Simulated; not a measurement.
# Mo2Ge2Y2, a composed functional: a self-consistent calculation at fixed positions

Program: an electronic-structure code (development build), plane waves with its own PAW datasets. The cell is a known structure type with other elements put in, at an estimated volume. It was generated, and needn't be a real material.

## Input

Lengths are in Å, energies in eV and positions fractional. Keys for the starting density, mixing and convergence are left out.

```yaml
crystal:
  lattice:
    - [4.019725, 0.0, 0.0]
    - [0.0, 4.019725, 0.0]
    - [0.0, 0.0, 7.579085]
  atoms:
    - { symbol: Mo, position: [0.75, 0.25, 0.0] }
    - { symbol: Mo, position: [0.25, 0.75, 0.0] }
    - { symbol: Ge, position: [0.25, 0.25, 0.259] }
    - { symbol: Ge, position: [0.75, 0.75, 0.741] }
    - { symbol: "Y", position: [0.25, 0.25, 0.656] }
    - { symbol: "Y", position: [0.75, 0.75, 0.344] }
kpoints:
  mp_grid: { grid: [5, 5, 3], shift: [0.5, 0.5, 0.0] }
magnetization:
  spin_polarized: false
scf:
  occupations: { method: methfessel_paxton, width: 0.1564 }
  lower_state_search: "off"
hamiltonian:
  pseudopotentials: { kind: paw }
  xc: { exchange: { slater: 0.53, rpw86: 0.47 }, correlation: lda }
basis:
  ecutwfc: 420
```

## Result

- Free energy: -26110.8722 eV per cell, -4351.8120 eV per atom (its zero depends on the PAW datasets)
- Energy extrapolated to zero smearing: -26110.8729 eV per cell
- Valence electrons: 78
- k-points at the start of the run: 12
- Spin: not polarised

Electrons near each atom are the smooth valence density's integral over a sphere (radii in Å: Mo 1.40, Ge 1.40, Y 1.40). The spheres may overlap, only waves up to 11 Å⁻¹ are summed, and the values aren't ionic charges.

| Atom | Electrons |
|---|---|
| Mo 1 | 12.56 |
| Mo 2 | 12.56 |
| Ge 3 | 13.17 |
| Ge 4 | 13.17 |
| Y 5 | 8.94 |
| Y 6 | 8.94 |

Long-wave Fourier components of the smooth valence density, as its integral over the cell times exp(-iG·r), in electrons:

| h k l | d, Å | Re | Im |
|---|---|---|---|
| 0 0 1 | 7.579 | 13.1 | 0.00 |
| 0 0 2 | 3.789 | -7.90 | 0.00 |
| 0 1 1 | 3.551 | -10.8 | 0.00 |
| 0 1 -1 | 3.551 | 10.8 | 0.00 |
| 1 0 1 | 3.551 | -10.8 | 0.00 |
| 1 0 -1 | 3.551 | 10.8 | 0.00 |
| 1 1 0 | 2.842 | -14.2 | 0.00 |
| 1 -1 0 | 2.842 | 14.2 | 0.00 |
| 0 1 2 | 2.757 | -6.58 | 0.00 |
| 0 1 -2 | 2.757 | 6.58 | 0.00 |
| 1 0 2 | 2.757 | -6.58 | 0.00 |
| 1 0 -2 | 2.757 | 6.58 | 0.00 |
| 1 1 1 | 2.661 | 19.5 | 0.00 |
| 1 1 -1 | 2.661 | 19.5 | 0.00 |

This state isn't known to be the ground state.
